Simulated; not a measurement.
# Si, r2SCAN: a self-consistent calculation at fixed positions

Program: an electronic-structure code (development build), plane waves with its own PAW datasets. The system is an isolated atom, molecule or cluster in a periodic box.

## Input

Lengths are in Å, energies in eV and positions fractional. Keys for the starting density, mixing and convergence are left out.

```yaml
crystal:
  lattice:
    - [10.831255, 0.0, 0.0]
    - [0.0, 9.61838, 0.0]
    - [0.0, 0.0, 8.311026]
  atoms:
    - { symbol: Si, position: [0.625118, 0.981873, 0.461417] }
kpoints:
  mp_grid: { grid: [1, 1, 1], shift: [0.0, 0.0, 0.0] }
magnetization:
  spin_polarized: false
scf:
  occupations: { method: fermi_dirac }
  lower_state_search: "off"
hamiltonian:
  pseudopotentials: { kind: paw }
  xc: r2scan
basis:
  ecutwfc: 500
```

## Result

- Free energy: -633.4937 eV per cell, -633.4937 eV per atom (its zero depends on the PAW datasets)
- Energy extrapolated to zero smearing: -633.3028 eV per cell
- Valence electrons: 4
- k-points at the start of the run: 1
- Spin: not polarised

Electrons near each atom are the smooth valence density's integral over a sphere (radii in Å: Si 1.40). The spheres may overlap, only waves up to 11 Å⁻¹ are summed, and the values aren't ionic charges.

| Atom | Electrons |
|---|---|
| Si 1 | 2.53 |

Long-wave Fourier components of the smooth valence density, as its integral over the cell times exp(-iG·r), in electrons:

| h k l | d, Å | Re | Im |
|---|---|---|---|
| 1 0 0 | 10.831 | -2.52 | 2.52 |
| 0 1 0 | 9.618 | 3.44 | 0.39 |
| 0 0 1 | 8.311 | -3.20 | -0.79 |
| 1 1 0 | 7.192 | -2.42 | 1.92 |
| 1 -1 0 | 7.192 | -1.92 | 2.42 |
| 1 0 1 | 6.594 | 2.52 | -1.53 |
| 1 0 -1 | 6.594 | 1.52 | -2.53 |
| 0 1 1 | 6.289 | -2.68 | -1.00 |
| 0 1 -1 | 6.289 | -2.84 | 0.37 |
| 1 1 1 | 5.438 | 2.33 | -1.07 |
| 1 1 -1 | 5.438 | 1.56 | -2.03 |
| 1 -1 1 | 5.438 | 2.03 | -1.57 |
| 1 -1 -1 | 5.438 | 1.06 | -2.33 |
| 2 0 0 | 5.416 | 0.00 | -2.55 |

This state isn't known to be the ground state.
